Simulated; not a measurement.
# Mn2O4Na2, a composed functional: a self-consistent calculation at fixed positions

Program: an electronic-structure code (development build), plane waves with its own PAW datasets. The cell is a known structure type with other elements put in, at an estimated volume. It was generated, and needn't be a real material.

## Input

Lengths are in Å, energies in eV and positions fractional. Keys for the starting density, mixing and convergence are left out.

```yaml
crystal:
  lattice:
    - [2.876041, 0.0, 0.0]
    - [-1.438021, 2.490729, 0.0]
    - [0.0, 0.0, 11.335787]
  atoms:
    - { symbol: Mn, position: [0.6667, 0.3333, 0.25] }
    - { symbol: Mn, position: [0.3334, 0.6667, 0.75] }
    - { symbol: O, position: [0.3333, 0.6667, 0.1418] }
    - { symbol: O, position: [0.6666, 0.3333, 0.6418] }
    - { symbol: O, position: [0.3333, 0.6667, 0.3582] }
    - { symbol: O, position: [0.6667, 0.3334, 0.8582] }
    - { symbol: Na, position: [0.0, 0.0, 0.0] }
    - { symbol: Na, position: [0.0, 0.0, 0.5] }
kpoints:
  mp_grid: { grid: [5, 5, 1], shift: [0, 0, 0] }
magnetization:
  spin_polarized: false
scf:
  occupations: { method: fermi_dirac }
hamiltonian:
  pseudopotentials: { kind: paw }
  xc: { preset: r2scan0, exx: 0.352 }
basis:
  ecutwfc: 500
```

## Result

The hybrid ran on the mesh above. Its free energy and density were then corrected to a 7×7×2 mesh, by adding the change that an r2SCAN run showed between the two meshes.

- Free energy: -13050.1935 eV per cell, -1631.2742 eV per atom (its zero depends on the PAW datasets)
- Valence electrons: 72
- k-points at the start of the run: 13
- Spin: not polarised

Electrons near each atom are the smooth valence density's integral over a sphere (radii in Å: Mn 1.40, O 0.95, Na 1.40). The spheres may overlap, only waves up to 11 Å⁻¹ are summed, and the values aren't ionic charges.

| Atom | Electrons |
|---|---|
| Mn 1 | 14.72 |
| Mn 2 | 14.72 |
| O 3 | 5.74 |
| O 4 | 5.74 |
| O 5 | 5.74 |
| O 6 | 5.74 |
| Na 7 | 8.60 |
| Na 8 | 8.60 |

Long-wave Fourier components of the smooth valence density, as the integral over the cell of the density times exp(-iG·r), in electrons:

| h k l | d, Å | Re | Im |
|---|---|---|---|
| 0 0 2 | 5.668 | -14.9 | 0.00 |
| 0 0 4 | 2.834 | 16.7 | 0.00 |
| 0 1 0 | 2.491 | -4.67 | 0.00 |
| 1 -1 0 | 2.491 | -4.62 | 0.00 |
| 1 0 0 | 2.491 | -4.63 | 0.00 |
| 0 1 1 | 2.433 | -5.04 | 0.00 |
| 0 1 -1 | 2.433 | 5.03 | 0.00 |
| 1 -1 1 | 2.433 | -5.03 | 0.00 |
| 1 -1 -1 | 2.433 | 5.03 | 0.00 |
| 1 0 1 | 2.433 | 5.03 | 0.00 |
| 1 0 -1 | 2.433 | -5.03 | 0.00 |
| 0 1 2 | 2.280 | 21.7 | 0.00 |
| 0 1 -2 | 2.280 | 21.7 | 0.00 |
| 1 -1 2 | 2.280 | 21.6 | 0.00 |

This state isn't known to be the ground state. Spin polarisation was switched off, and a magnetic state may lie much lower.
